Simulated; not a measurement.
# AgPbY, PBE: a self-consistent calculation at fixed positions

Program: an electronic-structure code (development build), plane waves with its own PAW datasets. The cell is a known structure type with other elements put in, at an estimated volume. It was generated, and needn't be a real material.

## Input

Lengths are in Å, energies in eV and positions fractional. Keys for the starting density, mixing and convergence are left out.

```yaml
crystal:
  lattice:
    - [0.0, 3.4277, 3.4277]
    - [3.4277, 0.0, 3.4277]
    - [3.4277, 3.4277, 0.0]
  atoms:
    - { symbol: Ag, position: [0.25, 0.25, 0.25] }
    - { symbol: Pb, position: [0.0, 0.0, 0.0] }
    - { symbol: "Y", position: [0.5, 0.5, 0.5] }
kpoints:
  mp_grid: { grid: [5, 5, 5], shift: [0.0, 0.0, 0.0] }
magnetization:
  spin_polarized: false
scf:
  occupations: { method: fermi_dirac }
  lower_state_search: "off"
hamiltonian:
  pseudopotentials: { kind: paw }
  xc: pbe
basis:
  ecutwfc: 420
```

## Result

- Free energy: -23346.8184 eV per cell, -7782.2728 eV per atom (its zero depends on the PAW datasets)
- Energy extrapolated to zero smearing: -23346.8089 eV per cell
- Valence electrons: 44
- k-points at the start of the run: 10
- Spin: not polarised

Electrons near each atom are the smooth valence density's integral over a sphere (radii in Å: Ag 1.40, Pb 1.40, Y 1.40). The spheres may overlap, only waves up to 11 Å⁻¹ are summed, and the values aren't ionic charges.

| Atom | Electrons |
|---|---|
| Ag 1 | 18.21 |
| Pb 2 | 12.13 |
| Y 3 | 8.81 |

Long-wave Fourier components of the smooth valence density, as the integral over the cell of the density times exp(-iG·r), in electrons:

| h k l | d, Å | Re | Im |
|---|---|---|---|
| 0 1 0 | 3.958 | 2.77 | -14.9 |
| 1 0 0 | 3.958 | 2.77 | -14.9 |
| 0 0 1 | 3.958 | 2.77 | -14.9 |
| 1 1 1 | 3.958 | 2.77 | 14.9 |
| 0 1 1 | 3.428 | 0.71 | 0.00 |
| 1 0 1 | 3.428 | 0.71 | 0.00 |
| 1 1 0 | 3.428 | 0.71 | 0.00 |
| 1 -1 0 | 2.424 | 20.1 | 0.00 |
| 0 1 -1 | 2.424 | 20.1 | 0.00 |
| 1 0 -1 | 2.424 | 20.1 | 0.00 |
| 1 2 1 | 2.424 | 20.1 | 0.00 |
| 2 1 1 | 2.424 | 20.1 | 0.00 |
| 1 1 2 | 2.424 | 20.1 | 0.00 |
| 0 1 2 | 2.067 | 1.40 | 8.61 |

This state isn't known to be the ground state.
